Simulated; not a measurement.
# Co2SmB2, LDA: a self-consistent calculation at fixed positions

Program: an electronic-structure code (development build), plane waves with its own PAW datasets. The cell matches entry 1511006 of the Crystallography Open Database, at 0.972 times its volume per atom.

## Input

Lengths are in Å, energies in eV and positions fractional. Keys for the starting density, mixing and convergence are left out.

```yaml
crystal:
  lattice:
    - [-1.76481851, 1.76481851, 4.76991362]
    - [1.76481851, -1.76481851, 4.76991362]
    - [1.76481851, 1.76481851, -4.76991362]
  atoms:
    - { symbol: Co, position: [0.75, 0.25, 0.5], spin: 3, spin_axis: [0.32782, 0.32782, -0.88604] }
    - { symbol: Co, position: [0.25, 0.75, 0.5], spin: -3, spin_axis: [0.32782, 0.32782, -0.88604] }
    - { symbol: Sm, position: [0.0, 0.0, 0.0], spin: 5, spin_axis: [0.32782, 0.32782, -0.88604] }
    - { symbol: B, position: [0.375, 0.375, 0.0] }
    - { symbol: B, position: [0.625, 0.625, 0.0] }
kpoints:
  mp_grid: { grid: [5, 5, 7], shift: [0.5, 0.5, 0.0] }
magnetization:
  noncollinear: true
  spin_orbit: false
scf:
  occupations: { method: fermi_dirac, width: 0.1424 }
hamiltonian:
  pseudopotentials: { kind: paw }
  xc: lda
basis:
  ecutwfc: 420
```

## Result

- Free energy: -18475.4743 eV per cell, -3695.0949 eV per atom (its zero depends on the PAW datasets)
- Energy extrapolated to zero smearing: -18475.1677 eV per cell
- Valence electrons: 56
- k-points at the start of the run: 54
- Spin: spinor wavefunctions
- Total spin moment of the cell: about (1.7, 1.7, -4.7) μB

Electrons near each atom are the smooth valence density's integral over a sphere (radii in Å: Co 1.39, Sm 1.40, B 1.15). The spheres may overlap, only waves up to 11 Å⁻¹ are summed, and the values aren't ionic charges. The spin moments are the program's own, under a smooth weight round each atom that overlaps its neighbours', so an atom can show some of a neighbour's spin and they needn't add up to the total.

| Atom | Electrons | Spin moment (x, y, z), μB |
|---|---|---|
| Co 1 | 17.25 | -0.03, -0.03, 0.07 |
| Co 2 | 17.25 | -0.03, -0.03, 0.07 |
| Sm 3 | 13.84 | 1.65, 1.65, -4.46 |
| B 4 | 2.80 | 0.01, 0.01, -0.02 |
| B 5 | 2.80 | 0.01, 0.01, -0.02 |

Long-wave Fourier components of the smooth valence density, as its integral over the cell times exp(-iG·r), in electrons:

| h k l | d, Å | Re | Im |
|---|---|---|---|
| 1 1 -1 | 4.770 | -17.8 | 0.00 |
| 0 1 0 | 3.310 | 7.32 | 0.00 |
| 0 1 -1 | 3.310 | 7.31 | 0.00 |
| 1 0 0 | 3.310 | 7.32 | 0.00 |
| 1 0 -1 | 3.310 | 7.31 | 0.00 |
| 0 0 1 | 2.496 | -13.6 | 0.00 |
| 1 -1 0 | 2.496 | -13.6 | 0.00 |
| 2 2 -2 | 2.385 | 26.7 | 0.00 |
| 1 2 -1 | 2.362 | 7.78 | 0.00 |
| 1 2 -2 | 2.362 | 7.78 | 0.00 |
| 2 1 -2 | 2.362 | 7.78 | 0.00 |
| 2 1 -1 | 2.362 | 7.78 | 0.00 |
| 0 2 -1 | 2.211 | 26.7 | 0.00 |
| 1 1 0 | 2.211 | 26.7 | 0.00 |

This state isn't known to be the ground state. An open f shell has many self-consistent states, and a run often ends in a higher one.
